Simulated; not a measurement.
# Mg3Eu, PBE: a self-consistent calculation at fixed positions

Program: an electronic-structure code (development build), plane waves with its own PAW datasets. The cell is a known structure type with other elements put in, then strained and with its atoms displaced. It was generated, and needn't be a real material.

## Input

Lengths are in Å, energies in eV and positions fractional. Keys for the starting density, mixing and convergence are left out.

```yaml
crystal:
  lattice:
    - [4.198336, -0.002813, 0.04589]
    - [-0.002813, 4.020777, -0.02222]
    - [0.04589, -0.02222, 4.147693]
  atoms:
    - { symbol: Mg, position: [0.002313, 0.509361, 0.491529] }
    - { symbol: Mg, position: [0.501388, 0.000285, 0.490274] }
    - { symbol: Mg, position: [0.511978, 0.50167, 0.001705] }
    - { symbol: Eu, position: [0.016044, 0.001378, 0.003449] }
kpoints:
  mp_grid: { grid: [4, 5, 4], shift: [0.0, 0.5, 0.0] }
magnetization:
  spin_polarized: false
scf:
  occupations: { method: fermi_dirac }
  lower_state_search: "off"
hamiltonian:
  pseudopotentials: { kind: paw }
  xc: pbe
basis:
  ecutwfc: 420
```

## Result

- Free energy: -14528.9751 eV per cell, -3632.2438 eV per atom (its zero depends on the PAW datasets)
- Energy extrapolated to zero smearing: -14528.5708 eV per cell
- Valence electrons: 47
- k-points at the start of the run: 42
- Spin: not polarised

Electrons near each atom are the smooth valence density's integral over a sphere (radii in Å: Mg 1.40, Eu 1.40). The spheres may overlap, only waves up to 11 Å⁻¹ are summed, and the values aren't ionic charges.

| Atom | Electrons |
|---|---|
| Mg 1 | 9.32 |
| Mg 2 | 9.30 |
| Mg 3 | 9.32 |
| Eu 4 | 15.12 |

Long-wave Fourier components of the smooth valence density, as its integral over the cell times exp(-iG·r), in electrons:

| h k l | d, Å | Re | Im |
|---|---|---|---|
| 1 0 0 | 4.198 | 4.18 | -0.68 |
| 0 0 1 | 4.147 | 4.19 | -1.30 |
| 0 1 0 | 4.021 | 4.04 | 0.44 |
| 1 0 1 | 2.983 | 2.35 | -0.45 |
| 1 0 -1 | 2.918 | 2.26 | -0.29 |
| 1 -1 0 | 2.905 | 2.20 | -1.57 |
| 0 1 -1 | 2.902 | 2.21 | -0.23 |
| 1 1 0 | 2.902 | 2.18 | -1.02 |
| 0 1 1 | 2.871 | 2.19 | -0.58 |
| 1 -1 1 | 2.406 | 26.4 | -0.37 |
| 1 1 1 | 2.386 | 26.3 | -1.39 |
| 1 1 -1 | 2.369 | 26.2 | -2.37 |
| 1 -1 -1 | 2.354 | 26.1 | -1.34 |
| 2 0 0 | 2.099 | 23.9 | -2.45 |

This state isn't known to be the ground state.
